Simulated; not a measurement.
# Rb2O2, r2SCAN: a self-consistent calculation at fixed positions

Program: an electronic-structure code (development build), plane waves with its own PAW datasets. The cell is strained, with displaced atoms. It was generated, and needn't be a real material.

## Input

Lengths are in Å, energies in eV and positions fractional. Keys for the starting density, mixing and convergence are left out.

```yaml
crystal:
  lattice:
    - [-2.047701, 3.543839, 2.92999]
    - [4.221799, 0.02931, 0.054091]
    - [2.097063, 3.633763, -3.001666]
  atoms:
    - { symbol: Rb, position: [0.258335, 0.001634, 0.252509] }
    - { symbol: Rb, position: [0.749116, 0.004875, 0.739075] }
    - { symbol: O, position: [0.367503, 0.389983, 0.625623] }
    - { symbol: O, position: [0.633841, 0.621625, 0.374631] }
kpoints:
  mp_grid: { grid: [4, 5, 4], shift: [0.5, 0.0, 0.5] }
magnetization:
  spin_polarized: false
scf:
  occupations: { method: fermi_dirac, width: 0.0193 }
  lower_state_search: "off"
hamiltonian:
  pseudopotentials: { kind: paw }
  xc: r2scan
basis:
  ecutwfc: 500
```

## Result

- Free energy: -7692.4209 eV per cell, -1923.1052 eV per atom (its zero depends on the PAW datasets)
- Energy extrapolated to zero smearing: -7692.4209 eV per cell
- Valence electrons: 30
- k-points at the start of the run: 40
- Spin: not polarised

Electrons near each atom are the smooth valence density's integral over a sphere (radii in Å: Rb 1.40, O 0.95). The spheres may overlap, only waves up to 11 Å⁻¹ are summed, and the values aren't ionic charges.

| Atom | Electrons |
|---|---|
| Rb 1 | 7.50 |
| Rb 2 | 7.50 |
| O 3 | 5.59 |
| O 4 | 5.59 |

Long-wave Fourier components of the smooth valence density, as the integral over the cell of the density times exp(-iG·r), in electrons:

| h k l | d, Å | Re | Im |
|---|---|---|---|
| 0 0 1 | 4.642 | -8.27 | -0.01 |
| 1 0 0 | 4.550 | -7.68 | 0.04 |
| 0 1 1 | 3.661 | 9.69 | -0.37 |
| 1 -1 0 | 3.615 | 9.53 | 0.32 |
| 1 0 1 | 3.588 | -0.36 | -0.08 |
| 0 1 0 | 3.492 | 2.74 | 0.06 |
| 1 -1 -1 | 3.408 | 3.80 | -0.48 |
| 1 0 -1 | 2.992 | 7.41 | -0.41 |
| 1 -1 1 | 2.502 | -12.1 | -0.33 |
| 1 1 1 | 2.502 | -11.7 | 0.33 |
| 0 1 2 | 2.500 | -11.2 | -0.01 |
| 2 -1 0 | 2.443 | -10.3 | 0.04 |
| 0 1 -1 | 2.342 | -0.05 | 0.01 |
| 1 1 0 | 2.330 | -0.25 | 0.01 |

This state isn't known to be the ground state.
